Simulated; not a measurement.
# O8BaSrCr4, r2SCAN: a self-consistent calculation at fixed positions

Program: an electronic-structure code (development build), plane waves with its own PAW datasets. The cell is a known structure type with other elements put in, at an estimated volume. It was generated, and needn't be a real material.

## Input

Lengths are in Å, energies in eV and positions fractional. Keys for the starting density, mixing and convergence are left out.

```yaml
crystal:
  lattice:
    - [5.48110631, 0.0, 0.0]
    - [-2.74055265, 4.74677767, 0.0]
    - [0.0, 0.0, 8.17006173]
  atoms:
    - { symbol: O, position: [0.3333, 0.6667, 0.0] }
    - { symbol: O, position: [0.6667, 0.3333, 0.0] }
    - { symbol: Ba, position: [0.0, 0.0, 0.0] }
    - { symbol: O, position: [0.346, 0.0, 0.297] }
    - { symbol: O, position: [0.0, 0.346, 0.297] }
    - { symbol: O, position: [0.654, 0.654, 0.297] }
    - { symbol: O, position: [0.0, 0.654, 0.703] }
    - { symbol: O, position: [0.654, 0.0, 0.703] }
    - { symbol: O, position: [0.346, 0.346, 0.703] }
    - { symbol: Sr, position: [0.0, 0.0, 0.5] }
    - { symbol: Cr, position: [0.3333, 0.6667, 0.224] }
    - { symbol: Cr, position: [0.3333, 0.6667, 0.776] }
    - { symbol: Cr, position: [0.6667, 0.3333, 0.776] }
    - { symbol: Cr, position: [0.6667, 0.3333, 0.224] }
kpoints:
  mp_grid: { grid: [4, 4, 3], shift: [0.0, 0.0, 0.0] }
magnetization:
  spin_polarized: false
scf:
  occupations: { method: cold, width: 0.0193 }
  lower_state_search: "off"
hamiltonian:
  pseudopotentials: { kind: paw }
  xc: r2scan
basis:
  ecutwfc: 500
```

## Result

- Free energy: -27605.5253 eV per cell, -1971.8232 eV per atom (its zero depends on the PAW datasets)
- Energy extrapolated to zero smearing: -27605.5253 eV per cell
- Valence electrons: 124
- k-points at the start of the run: 17
- Spin: not polarised

Electrons near each atom are the smooth valence density's integral over a sphere (radii in Å: O 0.95, Ba 1.40, Sr 1.40, Cr 1.40). The spheres may overlap, only waves up to 11 Å⁻¹ are summed, and the values aren't ionic charges.

| Atom | Electrons |
|---|---|
| O 1 | 5.72 |
| O 2 | 5.72 |
| Ba 3 | 7.30 |
| O 4 | 5.71 |
| O 5 | 5.71 |
| O 6 | 5.71 |
| O 7 | 5.71 |
| O 8 | 5.71 |
| O 9 | 5.71 |
| Sr 10 | 8.05 |
| Cr 11 | 14.33 |
| Cr 12 | 14.33 |
| Cr 13 | 14.33 |
| Cr 14 | 14.33 |

Long-wave Fourier components of the smooth valence density, as its integral over the cell times exp(-iG·r), in electrons:

| h k l | d, Å | Re | Im |
|---|---|---|---|
| 0 0 1 | 8.170 | 9.57 | 0.00 |
| 0 1 0 | 4.747 | -16.9 | 0.00 |
| 1 0 0 | 4.747 | -16.9 | 0.00 |
| 1 -1 0 | 4.747 | -16.9 | 0.00 |
| 0 1 1 | 4.104 | -9.40 | 0.00 |
| 0 1 -1 | 4.104 | -9.40 | 0.00 |
| 1 0 1 | 4.104 | -9.40 | 0.00 |
| 1 0 -1 | 4.104 | -9.40 | 0.00 |
| 1 -1 1 | 4.104 | -9.41 | 0.00 |
| 1 -1 -1 | 4.104 | -9.41 | 0.00 |
| 0 0 2 | 4.085 | -45.4 | 0.00 |
| 0 1 2 | 3.096 | 22.8 | 0.00 |
| 0 1 -2 | 3.096 | 22.8 | 0.00 |
| 1 0 2 | 3.096 | 22.8 | 0.00 |

This state isn't known to be the ground state.
